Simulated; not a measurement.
# Sc4Hg4, PBE with spin-orbit coupling: a self-consistent calculation at fixed positions

Program: an electronic-structure code (development build), plane waves with its own PAW datasets. The cell is a crystal's, with a point defect. It was generated, and needn't be a real material.

## Input

Lengths are in Å, energies in eV and positions fractional. Keys for the starting density, mixing and convergence are left out.

```yaml
crystal:
  lattice:
    - [6.940886, 3.495107, 0.007994]
    - [-0.010701, 7.011615, -0.016277]
    - [0.008066, -0.008139, 3.489169]
  atoms:
    - { symbol: Sc, position: [0.267657, 0.10816, 0.513216] }
    - { symbol: Sc, position: [0.230518, 0.664856, 0.558367] }
    - { symbol: Sc, position: [0.755288, 0.356827, 0.550096] }
    - { symbol: Hg, position: [0.719266, 0.933193, 0.450971] }
    - { symbol: Hg, position: [0.947702, 0.037615, 0.987188] }
    - { symbol: Sc, position: [0.027001, 0.517744, 0.042244] }
    - { symbol: Hg, position: [0.539518, 0.224828, 0.927872] }
    - { symbol: Hg, position: [0.490204, 0.724948, 0.062445] }
kpoints:
  mp_grid: { grid: [3, 3, 5], shift: [0.0, 0.0, 0.5] }
magnetization:
  noncollinear: true
  spin_orbit: true
scf:
  occupations: { method: methfessel_paxton, width: 0.0292 }
hamiltonian:
  pseudopotentials: { kind: paw_fr }
  xc: pbe
basis:
  ecutwfc: 420
```

## Result

- Free energy: -63959.2917 eV per cell, -7994.9115 eV per atom (its zero depends on the PAW datasets)
- Energy extrapolated to zero smearing: -63959.2917 eV per cell
- Valence electrons: 124
- k-points at the start of the run: 23
- Spin: spinor wavefunctions, with every site's spin moment under 0.01 μB

Electrons near each atom are the smooth valence density's integral over a sphere (radii in Å: Sc 1.40, Hg 1.40). The spheres may overlap, only waves up to 11 Å⁻¹ are summed, and the values aren't ionic charges.

| Atom | Electrons |
|---|---|
| Sc 1 | 9.45 |
| Sc 2 | 9.59 |
| Sc 3 | 9.69 |
| Hg 4 | 18.86 |
| Hg 5 | 18.86 |
| Sc 6 | 9.53 |
| Hg 7 | 18.93 |
| Hg 8 | 18.73 |

Long-wave Fourier components of the smooth valence density, as its integral over the cell times exp(-iG·r), in electrons:

| h k l | d, Å | Re | Im |
|---|---|---|---|
| 1 0 0 | 6.946 | -12.0 | 15.8 |
| 0 1 0 | 6.267 | 20.7 | -1.06 |
| 1 1 0 | 6.252 | 11.8 | 12.2 |
| 1 -1 0 | 3.869 | -5.19 | 16.2 |
| 2 1 0 | 3.859 | -6.80 | 5.12 |
| 1 2 0 | 3.506 | 14.8 | 9.03 |
| 0 0 1 | 3.489 | 12.6 | 1.16 |
| 2 0 0 | 3.473 | 10.1 | -3.72 |
| 0 2 0 | 3.134 | -1.47 | -11.4 |
| 2 2 0 | 3.126 | -7.69 | -10.1 |
| 1 0 1 | 3.124 | -0.37 | -0.83 |
| 1 0 -1 | 3.112 | -5.06 | -0.42 |
| 0 1 -1 | 3.057 | -15.3 | -2.03 |
| 1 1 -1 | 3.049 | 19.0 | -9.59 |

A later search on this cell and these settings reached a state 1.1 meV per atom lower, so the state above isn't the ground state.
